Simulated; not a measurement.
# B2Ir3Er, a composed functional: a self-consistent calculation at fixed positions

Program: an electronic-structure code (development build), plane waves with its own PAW datasets. The cell is disordered. It was generated, and needn't be a real material.

## Input

Lengths are in Å, energies in eV and positions fractional. Keys for the starting density, mixing and convergence are left out.

```yaml
crystal:
  lattice:
    - [4.728948, -0.297107, 0.587235]
    - [0.032342, 4.482675, 0.24892]
    - [-0.174309, -0.251763, 3.850863]
  atoms:
    - { symbol: B, position: [0.079537, 0.292521, 0.268667] }
    - { symbol: B, position: [0.188712, 0.837984, 0.196989] }
    - { symbol: Ir, position: [0.803061, 0.024994, 0.619343] }
    - { symbol: Ir, position: [0.83348, 0.605782, 0.023483] }
    - { symbol: Ir, position: [0.513913, 0.17199, 0.151371] }
    - { symbol: Er, position: [0.357177, 0.572128, 0.671865] }
kpoints:
  mp_grid: { grid: [4, 4, 5], shift: [0.5, 0.5, 0.5] }
magnetization:
  spin_polarized: false
scf:
  occupations: { method: fermi_dirac, width: 0.0314 }
  lower_state_search: "off"
hamiltonian:
  pseudopotentials: { kind: paw }
  xc: { exchange: { rpbe: 0.36, rpw86: 0.64 }, correlation: pbe }
basis:
  ecutwfc: 420
```

## Result

- Free energy: -48415.1050 eV per cell, -8069.1842 eV per atom (its zero depends on the PAW datasets)
- Energy extrapolated to zero smearing: -48415.0671 eV per cell
- Valence electrons: 79
- k-points at the start of the run: 40
- Spin: not polarised

Electrons near each atom are the smooth valence density's integral over a sphere (radii in Å: B 1.15, Ir 1.40, Er 1.40). The spheres may overlap, only waves up to 11 Å⁻¹ are summed, and the values aren't ionic charges.

| Atom | Electrons |
|---|---|
| B 1 | 2.98 |
| B 2 | 2.98 |
| Ir 3 | 16.26 |
| Ir 4 | 16.40 |
| Ir 5 | 16.50 |
| Er 6 | 20.45 |

Long-wave Fourier components of the smooth valence density, as its integral over the cell times exp(-iG·r), in electrons:

| h k l | d, Å | Re | Im |
|---|---|---|---|
| 1 0 0 | 4.753 | -10.9 | 8.35 |
| 0 1 0 | 4.484 | -6.68 | 2.05 |
| 0 0 1 | 3.850 | 2.65 | 7.79 |
| 1 -1 0 | 3.342 | 0.27 | 6.16 |
| 1 1 0 | 3.187 | 5.12 | 20.2 |
| 1 0 1 | 3.119 | 4.81 | 7.23 |
| 0 1 -1 | 2.930 | 5.15 | 7.34 |
| 0 1 1 | 2.912 | -16.3 | -8.00 |
| 1 0 -1 | 2.879 | -2.64 | 6.99 |
| 1 -1 1 | 2.605 | -28.0 | -17.6 |
| 1 1 1 | 2.518 | -22.1 | 9.86 |
| 1 -1 -1 | 2.450 | 18.4 | -30.2 |
| 1 1 -1 | 2.397 | -11.5 | -21.5 |
| 2 0 0 | 2.377 | -5.01 | 20.5 |

This state isn't known to be the ground state.
